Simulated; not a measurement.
# K3Au3Sb2, a composed functional: a self-consistent calculation at fixed positions

Program: an electronic-structure code (development build), plane waves with its own PAW datasets. The cell is strained, with displaced atoms. It was generated, and needn't be a real material.

## Input

Lengths are in Å, energies in eV and positions fractional. Keys for the starting density, mixing and convergence are left out.

```yaml
crystal:
  lattice:
    - [6.163992, -0.071644, 0.026846]
    - [-3.144041, 5.475425, 0.08816]
    - [-3.071607, 1.984779, 7.419603]
  atoms:
    - { symbol: K, position: [0.499001, 0.527997, 0.499653] }
    - { symbol: Au, position: [0.485668, 0.99768, 0.992242] }
    - { symbol: Au, position: [0.993129, 0.498456, 0.990922] }
    - { symbol: Au, position: [0.506041, 0.47412, 0.999263] }
    - { symbol: Sb, position: [0.234551, 0.756245, 0.723755] }
    - { symbol: Sb, position: [0.751414, 0.225075, 0.269937] }
    - { symbol: K, position: [0.106401, 0.963556, 0.243395] }
    - { symbol: K, position: [0.89531, 0.097203, 0.736225] }
kpoints:
  mp_grid: { grid: [4, 4, 3], shift: [0.0, 0.0, 0.0] }
magnetization:
  spin_polarized: false
scf:
  occupations: { method: cold, width: 0.1384 }
  lower_state_search: "off"
hamiltonian:
  pseudopotentials: { kind: paw }
  xc: { exchange: r2scan, correlation: pbe }
basis:
  ecutwfc: 500
```

## Result

- Free energy: -57114.0337 eV per cell, -7139.2542 eV per atom (its zero depends on the PAW datasets)
- Energy extrapolated to zero smearing: -57114.0337 eV per cell
- Valence electrons: 114
- k-points at the start of the run: 26
- Spin: not polarised

Electrons near each atom are the smooth valence density's integral over a sphere (radii in Å: K 1.40, Au 1.40, Sb 1.40). The spheres may overlap, only waves up to 11 Å⁻¹ are summed, and the values aren't ionic charges.

| Atom | Electrons |
|---|---|
| K 1 | 7.80 |
| Au 2 | 17.82 |
| Au 3 | 17.88 |
| Au 4 | 17.84 |
| Sb 5 | 13.20 |
| Sb 6 | 13.24 |
| K 7 | 7.85 |
| K 8 | 7.84 |

Long-wave Fourier components of the smooth valence density, as its integral over the cell times exp(-iG·r), in electrons:

| h k l | d, Å | Re | Im |
|---|---|---|---|
| 0 0 1 | 7.395 | 40.2 | 1.81 |
| 1 -1 -1 | 5.274 | -11.3 | -3.08 |
| 0 1 0 | 5.235 | -7.68 | -3.60 |
| 1 0 0 | 5.193 | -10.6 | -0.20 |
| 0 1 1 | 4.955 | -27.7 | -6.48 |
| 1 -1 0 | 4.847 | -26.7 | -2.05 |
| 1 0 -1 | 4.740 | -24.4 | -1.32 |
| 1 -1 -2 | 3.895 | 6.60 | -1.91 |
| 1 0 1 | 3.886 | 5.25 | 0.84 |
| 0 1 -1 | 3.812 | 7.63 | -0.99 |
| 0 0 2 | 3.698 | 15.1 | 0.76 |
| 0 1 2 | 3.502 | -25.2 | -0.37 |
| 1 -1 1 | 3.415 | -22.4 | -8.79 |
| 1 0 -2 | 3.362 | -22.6 | 0.97 |

This state isn't known to be the ground state.
